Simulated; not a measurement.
# Cu4Cd2Si2Se8, r2SCAN: a self-consistent calculation at fixed positions

Program: an electronic-structure code (development build), plane waves with its own PAW datasets. The cell is disordered. It was generated, and needn't be a real material.

## Input

Lengths are in Å, energies in eV and positions fractional. Keys for the starting density, mixing and convergence are left out.

```yaml
crystal:
  lattice:
    - [8.587624, -0.159374, -0.317472]
    - [0.751716, 6.609202, -0.475051]
    - [-0.205322, -0.344951, 6.979598]
  atoms:
    - { symbol: Cu, position: [0.521429, 0.269458, 0.566119] }
    - { symbol: Cu, position: [0.927177, 0.657299, 0.186144] }
    - { symbol: Cu, position: [0.260167, 0.093386, 0.72437] }
    - { symbol: Cu, position: [0.779881, 0.145193, 0.128703] }
    - { symbol: Cd, position: [0.610459, 0.806528, 0.448626] }
    - { symbol: Cd, position: [0.363468, 0.683922, 0.112701] }
    - { symbol: Si, position: [0.586525, 0.897854, 0.873912] }
    - { symbol: Si, position: [0.373553, 0.667634, 0.683858] }
    - { symbol: Se, position: [0.096212, 0.980383, 0.035216] }
    - { symbol: Se, position: [0.019433, 0.036279, 0.420734] }
    - { symbol: Se, position: [0.084197, 0.534209, 0.716777] }
    - { symbol: Se, position: [0.43997, 0.236323, 0.078406] }
    - { symbol: Se, position: [0.878287, 0.901041, 0.727399] }
    - { symbol: Se, position: [0.662813, 0.494118, 0.929746] }
    - { symbol: Se, position: [0.819294, 0.407407, 0.493098] }
    - { symbol: Se, position: [0.193522, 0.380448, 0.329826] }
kpoints:
  mp_grid: { grid: [2, 3, 3], shift: [0.5, 0.5, 0.0] }
magnetization:
  spin_polarized: false
scf:
  occupations: { method: fermi_dirac, width: 0.0281 }
  lower_state_search: "off"
hamiltonian:
  pseudopotentials: { kind: paw }
  xc: r2scan
basis:
  ecutwfc: 500
```

## Result

- Free energy: -88154.4226 eV per cell, -5509.6514 eV per atom (its zero depends on the PAW datasets)
- Energy extrapolated to zero smearing: -88154.4055 eV per cell
- Valence electrons: 252
- k-points at the start of the run: 9
- Spin: not polarised

Electrons near each atom are the smooth valence density's integral over a sphere (radii in Å: Cu 1.40, Cd 1.40, Si 1.40, Se 1.40). The spheres may overlap, only waves up to 11 Å⁻¹ are summed, and the values aren't ionic charges.

| Atom | Electrons |
|---|---|
| Cu 1 | 17.95 |
| Cu 2 | 17.89 |
| Cu 3 | 17.96 |
| Cu 4 | 17.96 |
| Cd 5 | 18.57 |
| Cd 6 | 18.54 |
| Si 7 | 2.83 |
| Si 8 | 2.81 |
| Se 9 | 14.77 |
| Se 10 | 14.69 |
| Se 11 | 14.71 |
| Se 12 | 14.75 |
| Se 13 | 14.74 |
| Se 14 | 14.75 |
| Se 15 | 14.72 |
| Se 16 | 14.67 |

Long-wave Fourier components of the smooth valence density, as the integral over the cell of the density times exp(-iG·r), in electrons:

| h k l | d, Å | Re | Im |
|---|---|---|---|
| 1 0 0 | 8.542 | 9.58 | 6.63 |
| 0 0 1 | 6.928 | -1.66 | -12.7 |
| 0 1 0 | 6.591 | 3.67 | -11.7 |
| 1 0 -1 | 5.529 | -11.2 | -4.62 |
| 1 1 0 | 5.461 | 4.69 | 10.0 |
| 1 0 1 | 5.244 | 3.82 | -14.7 |
| 0 1 -1 | 5.084 | -3.16 | 3.66 |
| 1 -1 0 | 5.006 | 20.2 | -21.1 |
| 1 1 -1 | 4.594 | 28.3 | 15.5 |
| 0 1 1 | 4.517 | 7.07 | 20.4 |
| 2 0 0 | 4.271 | 5.14 | 2.29 |
| 1 -1 1 | 4.173 | 24.2 | -5.11 |
| 1 1 1 | 4.037 | 36.3 | -5.42 |
| 1 -1 -1 | 3.950 | -30.8 | -22.5 |

This state isn't known to be the ground state.
